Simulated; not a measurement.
# H8Na2Ga2, r2SCAN: a self-consistent calculation at fixed positions

Program: an electronic-structure code (development build), plane waves with its own PAW datasets. The cell is a slab in vacuum. It was generated, and needn't be a real material.

## Input

Lengths are in Å, energies in eV and positions fractional. Keys for the starting density, mixing and convergence are left out.

```yaml
crystal:
  lattice:
    - [4.90602, 0.0, 0.0]
    - [0.431787, -4.70685, 0.0]
    - [0.0, 0.0, 23.01268322]
  atoms:
    - { symbol: H, position: [0.232883, 0.187836, 0.378056] }
    - { symbol: H, position: [0.812838, 0.792804, 0.52632895] }
    - { symbol: H, position: [0.135347, 0.20783, 0.53771134] }
    - { symbol: H, position: [0.795109, 0.819898, 0.36936154] }
    - { symbol: H, position: [0.264246, 0.634708, 0.63063847] }
    - { symbol: H, position: [0.696862, 0.30578, 0.47665235] }
    - { symbol: H, position: [0.655592, 0.243503, 0.58512096] }
    - { symbol: H, position: [0.279776, 0.647357, 0.43070115] }
    - { symbol: Na, position: [0.639873, 0.340252, 0.38477829] }
    - { symbol: Na, position: [0.36175, 0.59603, 0.5355542] }
    - { symbol: Ga, position: [0.182534, 0.858509, 0.38326744] }
    - { symbol: Ga, position: [0.775385, 0.104698, 0.53515523] }
kpoints:
  mp_grid: { grid: [4, 4, 1], shift: [0.0, 0.0, 0.0] }
magnetization:
  spin_polarized: false
scf:
  occupations: { method: fermi_dirac }
  lower_state_search: "off"
hamiltonian:
  pseudopotentials: { kind: paw }
  xc: r2scan
efield:
  axis: 3
  dipole_correction: true
  amplitude: 0.031
basis:
  ecutwfc: 500
```

## Result

- Free energy: -10681.3755 eV per cell, -890.1146 eV per atom (its zero depends on the PAW datasets)
- Energy extrapolated to zero smearing: -10681.2722 eV per cell
- Valence electrons: 52
- k-points at the start of the run: 10
- Spin: not polarised

Electrons near each atom are the smooth valence density's integral over a sphere (radii in Å: H 0.66, Na 1.40, Ga 1.40). The spheres may overlap, only waves up to 11 Å⁻¹ are summed, and the values aren't ionic charges.

| Atom | Electrons |
|---|---|
| H 1 | 0.67 |
| H 2 | 0.72 |
| H 3 | 0.62 |
| H 4 | 0.59 |
| H 5 | 0.48 |
| H 6 | 0.68 |
| H 7 | 0.75 |
| H 8 | 0.70 |
| Na 9 | 8.21 |
| Na 10 | 8.22 |
| Ga 11 | 12.14 |
| Ga 12 | 12.59 |

Long-wave Fourier components of the smooth valence density, as the integral over the cell of the density times exp(-iG·r), in electrons:

| h k l | d, Å | Re | Im |
|---|---|---|---|
| 0 0 1 | 23.013 | -44.3 | -10.0 |
| 0 0 2 | 11.506 | 25.3 | 12.3 |
| 0 0 3 | 7.671 | -4.79 | -4.02 |
| 0 0 4 | 5.753 | -7.98 | -11.4 |
| 1 0 0 | 4.886 | -3.30 | 0.84 |
| 1 0 1 | 4.779 | -0.62 | -2.82 |
| 1 0 -1 | 4.779 | 6.97 | -1.31 |
| 0 1 0 | 4.707 | 4.93 | -0.74 |
| 0 1 1 | 4.611 | -1.86 | -0.50 |
| 0 1 -1 | 4.611 | -6.32 | 3.41 |
| 0 0 5 | 4.603 | 9.18 | 26.6 |
| 1 0 2 | 4.497 | 3.41 | 6.14 |
| 1 0 -2 | 4.497 | -8.94 | 3.66 |
| 0 1 2 | 4.356 | -1.46 | -0.68 |

This state isn't known to be the ground state.
